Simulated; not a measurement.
# Sb2Cd2AgAu, PBE: a self-consistent calculation at fixed positions

Program: an electronic-structure code (development build), plane waves with its own PAW datasets. The cell is a crystal's, with a point defect. It was generated, and needn't be a real material.

## Input

Lengths are in Å, energies in eV and positions fractional. Keys for the starting density, mixing and convergence are left out.

```yaml
crystal:
  lattice:
    - [-3.212189, -0.031459, 3.177664]
    - [3.119707, 0.059915, 3.085182]
    - [0.091374, 6.343296, 0.028456]
  atoms:
    - { symbol: Sb, position: [0.025822, 0.995991, 0.011366] }
    - { symbol: Sb, position: [0.50777, 0.511056, 0.478602] }
    - { symbol: Cd, position: [0.00497, 0.001225, 0.499727] }
    - { symbol: Cd, position: [0.517537, 0.503449, 0.007371] }
    - { symbol: Ag, position: [0.982662, 0.519614, 0.22334] }
    - { symbol: Au, position: [0.513725, 0.018548, 0.738706] }
kpoints:
  mp_grid: { grid: [4, 4, 3], shift: [0.5, 0.5, 0.0] }
magnetization:
  spin_polarized: false
scf:
  occupations: { method: fermi_dirac }
  lower_state_search: "off"
hamiltonian:
  pseudopotentials: { kind: paw }
  xc: pbe
basis:
  ecutwfc: 420
```

## Result

- Free energy: -50216.7717 eV per cell, -8369.4620 eV per atom (its zero depends on the PAW datasets)
- Energy extrapolated to zero smearing: -50216.7507 eV per cell
- Valence electrons: 108
- k-points at the start of the run: 24
- Spin: not polarised

Electrons near each atom are the smooth valence density's integral over a sphere (radii in Å: Sb 1.40, Cd 1.40, Ag 1.40, Au 1.40). The spheres may overlap, only waves up to 11 Å⁻¹ are summed, and the values aren't ionic charges.

| Atom | Electrons |
|---|---|
| Sb 1 | 13.27 |
| Sb 2 | 13.22 |
| Cd 3 | 18.85 |
| Cd 4 | 18.92 |
| Ag 5 | 18.54 |
| Au 6 | 18.06 |

Long-wave Fourier components of the smooth valence density, as its integral over the cell times exp(-iG·r), in electrons:

| h k l | d, Å | Re | Im |
|---|---|---|---|
| 0 0 1 | 6.341 | 1.73 | -3.59 |
| 1 0 0 | 4.518 | 0.41 | 3.02 |
| 0 1 0 | 4.386 | -0.48 | 1.46 |
| 1 0 -1 | 3.704 | -6.85 | 26.5 |
| 1 0 1 | 3.656 | -6.06 | -26.0 |
| 0 1 1 | 3.654 | -9.65 | 29.1 |
| 0 1 -1 | 3.563 | -16.4 | -27.9 |
| 0 0 2 | 3.171 | 21.4 | -6.15 |
| 1 -1 0 | 3.164 | 21.2 | -6.48 |
| 1 1 0 | 3.130 | 20.9 | -2.07 |
| 1 -1 -1 | 2.865 | 1.25 | -1.16 |
| 1 1 1 | 2.818 | -3.66 | -2.78 |
| 1 -1 1 | 2.799 | -3.86 | -4.81 |
| 1 1 -1 | 2.796 | 1.01 | -0.21 |

This state isn't known to be the ground state.
